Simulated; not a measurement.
# NiO2H2, PBE: a self-consistent calculation at fixed positions

Program: an electronic-structure code (development build), plane waves with its own PAW datasets. The cell is strained, with displaced atoms. It was generated, and needn't be a real material.

## Input

Lengths are in Å, energies in eV and positions fractional. Keys for the starting density, mixing and convergence are left out.

```yaml
crystal:
  lattice:
    - [3.032722, 0.03253, -0.03474]
    - [-1.488189, 2.717434, 0.029956]
    - [-0.051174, 0.021408, 4.482465]
  atoms:
    - { symbol: Ni, position: [0.018034, 0.022071, 0.000111] }
    - { symbol: O, position: [0.29788, 0.641589, 0.205563] }
    - { symbol: O, position: [0.62273, 0.317069, 0.772114] }
    - { symbol: H, position: [0.303582, 0.64009, 0.448482] }
    - { symbol: H, position: [0.653192, 0.315868, 0.555079] }
kpoints:
  mp_grid: { grid: [7, 7, 4], shift: [0.0, 0.5, 0.0] }
magnetization:
  spin_polarized: false
scf:
  occupations: { method: fermi_dirac, width: 0.1069 }
  lower_state_search: "off"
hamiltonian:
  pseudopotentials: { kind: paw }
  xc: pbe
basis:
  ecutwfc: 420
```

## Result

- Free energy: -7004.4090 eV per cell, -1400.8818 eV per atom (its zero depends on the PAW datasets)
- Energy extrapolated to zero smearing: -7004.3382 eV per cell
- Valence electrons: 32
- k-points at the start of the run: 99
- Spin: not polarised

Electrons near each atom are the smooth valence density's integral over a sphere (radii in Å: Ni 1.38, O 0.95, H 0.66). The spheres may overlap, only waves up to 11 Å⁻¹ are summed, and the values aren't ionic charges.

| Atom | Electrons |
|---|---|
| Ni 1 | 18.07 |
| O 2 | 5.76 |
| O 3 | 5.84 |
| H 4 | 0.80 |
| H 5 | 1.03 |

Long-wave Fourier components of the smooth valence density, as its integral over the cell times exp(-iG·r), in electrons:

| h k l | d, Å | Re | Im |
|---|---|---|---|
| 0 0 1 | 4.481 | 16.4 | 0.18 |
| 0 1 0 | 2.733 | 8.00 | -2.43 |
| 1 0 0 | 2.675 | 8.14 | -2.53 |
| 1 -1 0 | 2.628 | 8.59 | -0.14 |
| 0 1 1 | 2.344 | 17.5 | -0.53 |
| 0 1 -1 | 2.323 | 5.02 | -1.99 |
| 1 0 -1 | 2.313 | 17.3 | -0.29 |
| 1 -1 -1 | 2.292 | 4.92 | -0.01 |
| 1 0 1 | 2.282 | 5.30 | -3.43 |
| 1 -1 1 | 2.243 | 17.4 | 1.29 |
| 0 0 2 | 2.241 | 5.64 | -0.94 |
| 0 1 2 | 1.741 | 12.5 | -0.29 |
| 1 0 -2 | 1.731 | 12.6 | -0.71 |
| 1 -1 -2 | 1.726 | 9.57 | 0.25 |

This state isn't known to be the ground state.
